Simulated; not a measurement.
# S8Mg2Sc4, r2SCAN: a self-consistent calculation at fixed positions

Program: an electronic-structure code (development build), plane waves with its own PAW datasets. The cell is a known structure type with other elements put in, at an estimated volume, with no exact symmetry. It was generated, and needn't be a real material.

## Input

Lengths are in Å, energies in eV and positions fractional. Keys for the starting density, mixing and convergence are left out.

```yaml
crystal:
  lattice:
    - [0.01929704, 5.49630516, 5.34925793]
    - [5.57179903, 0.09873736, 5.26981861]
    - [5.62645585, 5.47152166, 0.04408054]
  atoms:
    - { symbol: S, position: [0.387723, 0.377827, 0.385485] }
    - { symbol: S, position: [0.395888, 0.86622, 0.872163] }
    - { symbol: S, position: [0.375046, 0.381295, 0.856054] }
    - { symbol: S, position: [0.869805, 0.397098, 0.870375] }
    - { symbol: S, position: [0.855984, 0.377976, 0.382922] }
    - { symbol: S, position: [0.86916, 0.871644, 0.873192] }
    - { symbol: S, position: [0.389548, 0.854197, 0.380379] }
    - { symbol: S, position: [0.87518, 0.864613, 0.391478] }
    - { symbol: Mg, position: [0.984643, 0.017364, 0.996592] }
    - { symbol: Mg, position: [0.262564, 0.242861, 0.247518] }
    - { symbol: Sc, position: [0.625736, 0.624745, 0.620523] }
    - { symbol: Sc, position: [0.131985, 0.625495, 0.625922] }
    - { symbol: Sc, position: [0.623409, 0.629234, 0.118185] }
    - { symbol: Sc, position: [0.615842, 0.113419, 0.636341] }
kpoints:
  mp_grid: { grid: [3, 3, 3], shift: [0.5, 0.5, 0.5] }
magnetization:
  spin_polarized: false
scf:
  occupations: { method: fermi_dirac }
  lower_state_search: "off"
hamiltonian:
  pseudopotentials: { kind: paw }
  xc: r2scan
basis:
  ecutwfc: 500
```

## Result

- Free energy: -19689.9675 eV per cell, -1406.4262 eV per atom (its zero depends on the PAW datasets)
- Energy extrapolated to zero smearing: -19689.9675 eV per cell
- Valence electrons: 112
- k-points at the start of the run: 14
- Spin: not polarised

Electrons near each atom are the smooth valence density's integral over a sphere (radii in Å: S 1.32, Mg 1.40, Sc 1.40). The spheres may overlap, only waves up to 11 Å⁻¹ are summed, and the values aren't ionic charges.

| Atom | Electrons |
|---|---|
| S 1 | 5.42 |
| S 2 | 5.44 |
| S 3 | 5.43 |
| S 4 | 5.44 |
| S 5 | 5.37 |
| S 6 | 5.41 |
| S 7 | 5.45 |
| S 8 | 5.40 |
| Mg 9 | 9.00 |
| Mg 10 | 8.95 |
| Sc 11 | 9.37 |
| Sc 12 | 9.38 |
| Sc 13 | 9.40 |
| Sc 14 | 9.41 |

Long-wave Fourier components of the smooth valence density, as the integral over the cell of the density times exp(-iG·r), in electrons:

| h k l | d, Å | Re | Im |
|---|---|---|---|
| 1 1 1 | 6.336 | -6.03 | -6.10 |
| 1 0 0 | 6.309 | -7.35 | 6.25 |
| 0 0 1 | 6.264 | -5.04 | 6.50 |
| 0 1 0 | 6.183 | -4.96 | 5.61 |
| 0 1 1 | 5.589 | 0.39 | -1.21 |
| 1 0 1 | 5.433 | 0.66 | 1.49 |
| 1 1 0 | 5.286 | -1.02 | 0.12 |
| 1 1 2 | 3.922 | 15.7 | -1.35 |
| 1 -1 0 | 3.870 | 15.4 | 1.39 |
| 1 0 -1 | 3.853 | 15.4 | 0.95 |
| 2 1 1 | 3.833 | 15.5 | 2.03 |
| 1 2 1 | 3.828 | 15.5 | -1.18 |
| 0 1 -1 | 3.746 | 15.4 | -1.06 |
| 1 2 2 | 3.357 | 17.8 | -16.1 |

This state isn't known to be the ground state.
